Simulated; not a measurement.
# GeLuAu, r2SCAN: a self-consistent calculation at fixed positions

Program: an electronic-structure code (development build), plane waves with its own PAW datasets. The cell is a known structure type with other elements put in, at an estimated volume. It was generated, and needn't be a real material.

## Input

Lengths are in Å, energies in eV and positions fractional. Keys for the starting density, mixing and convergence are left out.

```yaml
crystal:
  lattice:
    - [0.0, 3.183398, 3.183398]
    - [3.183398, 0.0, 3.183398]
    - [3.183398, 3.183398, 0.0]
  atoms:
    - { symbol: Ge, position: [0.0, 0.0, 0.0] }
    - { symbol: Lu, position: [0.5, 0.5, 0.5] }
    - { symbol: Au, position: [0.25, 0.25, 0.25] }
kpoints:
  mp_grid: { grid: [5, 5, 5], shift: [0.0, 0.0, 0.0] }
magnetization:
  spin_polarized: false
scf:
  occupations: { method: fermi_dirac }
  lower_state_search: "off"
hamiltonian:
  pseudopotentials: { kind: paw }
  xc: r2scan
basis:
  ecutwfc: 500
```

## Result

- Free energy: -32212.4364 eV per cell, -10737.4788 eV per atom (its zero depends on the PAW datasets)
- Energy extrapolated to zero smearing: -32212.4319 eV per cell
- Valence electrons: 58
- k-points at the start of the run: 10
- Spin: not polarised

Electrons near each atom are the smooth valence density's integral over a sphere (radii in Å: Ge 1.40, Lu 1.40, Au 1.40). The spheres may overlap, only waves up to 11 Å⁻¹ are summed, and the values aren't ionic charges.

| Atom | Electrons |
|---|---|
| Ge 1 | 12.97 |
| Lu 2 | 22.99 |
| Au 3 | 18.15 |

Long-wave Fourier components of the smooth valence density, as the integral over the cell of the density times exp(-iG·r), in electrons:

| h k l | d, Å | Re | Im |
|---|---|---|---|
| 0 0 1 | 3.676 | -8.29 | -13.7 |
| 0 1 0 | 3.676 | -8.29 | -13.7 |
| 1 0 0 | 3.676 | -8.29 | -13.7 |
| 1 1 1 | 3.676 | -8.29 | 13.7 |
| 0 1 1 | 3.183 | 15.5 | 0.00 |
| 1 0 1 | 3.183 | 15.5 | 0.00 |
| 1 1 0 | 3.183 | 15.5 | 0.00 |
| 0 1 -1 | 2.251 | 30.4 | 0.00 |
| 1 0 -1 | 2.251 | 30.4 | 0.00 |
| 1 1 2 | 2.251 | 30.4 | 0.00 |
| 1 2 1 | 2.251 | 30.4 | 0.00 |
| 1 -1 0 | 2.251 | 30.4 | 0.00 |
| 2 1 1 | 2.251 | 30.4 | 0.00 |
| 0 1 2 | 1.920 | -5.03 | 6.42 |

This state isn't known to be the ground state.
